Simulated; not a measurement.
# Ce2H4Tl2Yb2Se4, a composed functional: a self-consistent calculation at fixed positions

Program: an electronic-structure code (development build), plane waves with its own PAW datasets. The cell is a stack of two films. It was generated, and needn't be a real material.

## Input

Lengths are in Å, energies in eV and positions fractional. Keys for the starting density, mixing and convergence are left out.

```yaml
crystal:
  lattice:
    - [3.905912, 0.045976, 0.013369]
    - [1.913139, -3.362981, 0.152526]
    - [0.077652, -0.978153, 22.035455]
  atoms:
    - { symbol: Ce, position: [0.612851, 0.835519, 0.073468] }
    - { symbol: Ce, position: [0.974042, 0.186634, 0.222064] }
    - { symbol: H, position: [0.999682, 0.145619, 0.116107] }
    - { symbol: H, position: [0.26252, 0.525628, 0.245573] }
    - { symbol: H, position: [0.215287, 0.551997, 0.039748] }
    - { symbol: H, position: [0.581112, 0.984134, 0.17042] }
    - { symbol: Tl, position: [0.794682, 0.670628, 0.58532] }
    - { symbol: Tl, position: [0.068151, 0.998337, 0.933044] }
    - { symbol: Yb, position: [0.362976, 0.483399, 0.406517] }
    - { symbol: Yb, position: [0.318744, 0.351332, 0.75455] }
    - { symbol: Se, position: [0.631433, 0.736124, 0.821185] }
    - { symbol: Se, position: [0.011313, 0.090894, 0.481873] }
    - { symbol: Se, position: [0.702239, 0.772507, 0.355878] }
    - { symbol: Se, position: [0.025931, 0.054573, 0.688322] }
kpoints:
  mp_grid: { grid: [5, 5, 1], shift: [0.0, 0.5, 0.5] }
magnetization:
  spin_polarized: false
scf:
  occupations: { method: fermi_dirac }
  lower_state_search: "off"
hamiltonian:
  pseudopotentials: { kind: paw }
  xc: { exchange: rpbe, correlation: pbe }
basis:
  ecutwfc: 420
```

## Result

- Free energy: -85676.1573 eV per cell, -6119.7255 eV per atom (its zero depends on the PAW datasets)
- Energy extrapolated to zero smearing: -85675.7466 eV per cell
- Valence electrons: 166
- k-points at the start of the run: 13
- Spin: not polarised

Electrons near each atom are the smooth valence density's integral over a sphere (radii in Å: Ce 1.40, H 0.66, Tl 1.40, Yb 1.40, Se 1.40). The spheres may overlap, only waves up to 11 Å⁻¹ are summed, and the values aren't ionic charges.

| Atom | Electrons |
|---|---|
| Ce 1 | 9.30 |
| Ce 2 | 9.26 |
| H 3 | 0.67 |
| H 4 | 0.69 |
| H 5 | 0.67 |
| H 6 | 0.66 |
| Tl 7 | 11.19 |
| Tl 8 | 11.16 |
| Yb 9 | 22.42 |
| Yb 10 | 22.32 |
| Se 11 | 15.19 |
| Se 12 | 15.09 |
| Se 13 | 15.39 |
| Se 14 | 15.23 |

Long-wave Fourier components of the smooth valence density, as its integral over the cell times exp(-iG·r), in electrons:

| h k l | d, Å | Re | Im |
|---|---|---|---|
| 0 0 1 | 21.972 | -28.4 | 17.5 |
| 0 0 2 | 10.986 | -13.7 | 25.9 |
| 0 0 3 | 7.324 | 0.77 | -43.6 |
| 0 0 4 | 5.493 | 0.93 | 11.4 |
| 0 0 5 | 4.394 | 15.8 | 9.97 |
| 0 0 6 | 3.662 | -21.6 | -11.1 |
| 1 0 0 | 3.416 | 3.86 | -4.64 |
| 1 0 -1 | 3.394 | -16.3 | -2.34 |
| 0 1 1 | 3.381 | 19.9 | 8.25 |
| 0 1 0 | 3.375 | 2.38 | 3.58 |
| 1 0 1 | 3.357 | 4.71 | 6.78 |
| 1 1 0 | 3.346 | -1.00 | -3.26 |
| 1 1 1 | 3.333 | -7.71 | -13.1 |
| 0 1 2 | 3.309 | -3.34 | -5.40 |

This state isn't known to be the ground state.
